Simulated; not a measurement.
# Cl, PBE: a self-consistent calculation at fixed positions

Program: an electronic-structure code (development build), plane waves with its own PAW datasets. The system is an isolated atom, molecule or cluster in a periodic box.

## Input

Lengths are in Å, energies in eV and positions fractional. Keys for the starting density, mixing and convergence are left out.

```yaml
crystal:
  lattice:
    - [7.673109, 0.0, 0.0]
    - [0.0, 6.217669, 0.0]
    - [0.0, 0.0, 7.78288]
  atoms:
    - { symbol: Cl, position: [0.626694, 0.089949, 0.4594] }
kpoints:
  mp_grid: { grid: [1, 1, 1], shift: [0.0, 0.0, 0.0] }
magnetization:
  spin_polarized: false
scf:
  occupations: { method: fermi_dirac }
  lower_state_search: "off"
hamiltonian:
  pseudopotentials: { kind: paw }
  xc: pbe
basis:
  ecutwfc: 420
```

## Result

- Free energy: -1077.9451 eV per cell, -1077.9451 eV per atom (its zero depends on the PAW datasets)
- Energy extrapolated to zero smearing: -1077.8099 eV per cell
- Valence electrons: 7
- k-points at the start of the run: 1
- Spin: not polarised

Electrons near each atom are the smooth valence density's integral over a sphere (radii in Å: Cl 1.28). The spheres may overlap, only waves up to 11 Å⁻¹ are summed, and the values aren't ionic charges.

| Atom | Electrons |
|---|---|
| Cl 1 | 5.82 |

Long-wave Fourier components of the smooth valence density, as its integral over the cell times exp(-iG·r), in electrons:

| h k l | d, Å | Re | Im |
|---|---|---|---|
| 0 0 1 | 7.783 | -6.06 | -1.58 |
| 1 0 0 | 7.673 | -4.37 | 4.46 |
| 0 1 0 | 6.218 | 4.97 | -3.15 |
| 1 0 1 | 5.464 | 4.79 | -2.88 |
| 1 0 -1 | 5.464 | 2.78 | -4.85 |
| 0 1 1 | 4.858 | -5.03 | 1.61 |
| 0 1 -1 | 4.858 | -3.60 | 3.86 |
| 1 1 0 | 4.831 | -1.09 | 5.15 |
| 1 -1 0 | 4.831 | -5.12 | 1.20 |
| 1 1 1 | 4.104 | 2.12 | -4.22 |
| 1 1 -1 | 4.104 | -0.21 | -4.72 |
| 1 -1 1 | 4.104 | 4.72 | 0.11 |
| 1 -1 -1 | 4.104 | 4.17 | -2.21 |
| 0 0 2 | 3.891 | 3.94 | 2.21 |

This state isn't known to be the ground state.
